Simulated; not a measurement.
# WBr2O2H4, PBE +U: a self-consistent calculation at fixed positions

Program: an electronic-structure code (development build), plane waves with its own PAW datasets. The cell is a crystal's, with a point defect. It was generated, and needn't be a real material.

## Input

Lengths are in Å, energies in eV and positions fractional. Keys for the starting density, mixing and convergence are left out.

```yaml
crystal:
  lattice:
    - [3.791293, 4.516638, -0.028597]
    - [3.763358, -4.493118, 0.038734]
    - [0.562335, 0.029685, -3.740501]
  atoms:
    - { symbol: W, position: [0.993757, 0.999731, 0.010533], spin: 1.0 }
    - { symbol: Br, position: [0.241745, 0.23807, 0.426155] }
    - { symbol: Br, position: [0.754945, 0.75769, 0.574132] }
    - { symbol: O, position: [0.25938, 0.760491, 0.027344] }
    - { symbol: O, position: [0.745273, 0.237257, 0.013717] }
    - { symbol: H, position: [0.399163, 0.800521, 0.872894] }
    - { symbol: H, position: [0.220274, 0.591869, 0.1391] }
    - { symbol: H, position: [0.579135, 0.224634, 0.113045] }
    - { symbol: H, position: [0.79839, 0.411193, 0.896249] }
kpoints:
  mp_grid: { grid: [3, 3, 5], shift: [0.5, 0.0, 0.5] }
magnetization:
  spin_polarized: true
  magnetic_field: -3.17
scf:
  occupations: { method: gaussian, width: 0.0185 }
hamiltonian:
  pseudopotentials: { kind: paw }
  xc: pbe
  hubbard:
    projectors: all-electron-ortho-atomic
    sites: [{ species: W, l: d, u_eff: 2.23 }]
basis:
  ecutwfc: 420
```

## Result

- Free energy: -17147.2601 eV per cell, -1905.2511 eV per atom (its zero depends on the PAW datasets)
- Energy extrapolated to zero smearing: -17147.2601 eV per cell
- Valence electrons: 44
- k-points at the start of the run: 23
- Spin: collinear
- Total spin moment of the cell: about -2.0 μB

Electrons near each atom are the smooth valence density's integral over a sphere (radii in Å: W 1.40, Br 1.40, O 0.95, H 0.66). The spheres may overlap, only waves up to 11 Å⁻¹ are summed, and the values aren't ionic charges. The spin moments are the program's own, from other spheres that don't overlap.

| Atom | Electrons | Spin moment, μB |
|---|---|---|
| W 1 | 12.32 | -1.01 |
| Br 2 | 6.21 | 0.00 |
| Br 3 | 6.21 | 0.00 |
| O 4 | 6.00 | 0.00 |
| O 5 | 5.93 | -0.01 |
| H 6 | 1.12 | 0.00 |
| H 7 | 0.91 | 0.00 |
| H 8 | 0.97 | 0.00 |
| H 9 | 0.84 | 0.00 |

Eigenvalues of the Hubbard occupation matrices (spin up; spin down):

- W 1 5d: 0.08 0.10 0.20 0.24 0.92; 0.23 0.28 0.96 0.98 0.98

Long-wave Fourier components of the smooth valence density, as its integral over the cell times exp(-iG·r), in electrons:

| h k l | d, Å | Re | Im |
|---|---|---|---|
| 1 0 0 | 5.763 | 10.5 | 0.36 |
| 0 1 0 | 5.740 | 12.1 | 0.03 |
| 1 -1 0 | 4.504 | 7.08 | 0.49 |
| 0 0 1 | 3.741 | 13.5 | -1.95 |
| 1 1 0 | 3.736 | 11.9 | 0.07 |
| 1 0 1 | 3.331 | 3.23 | -0.09 |
| 0 1 1 | 3.294 | 5.08 | -0.64 |
| 0 1 -1 | 2.995 | 9.72 | 0.42 |
| 1 0 -1 | 2.975 | 9.39 | 0.76 |
| 1 -1 1 | 2.899 | -7.33 | 0.96 |
| 2 0 0 | 2.881 | -7.51 | 0.85 |
| 0 2 0 | 2.870 | -7.31 | -0.10 |
| 1 1 1 | 2.863 | 21.4 | -1.36 |
| 1 -1 -1 | 2.857 | -7.19 | -0.25 |

This state isn't known to be the ground state.
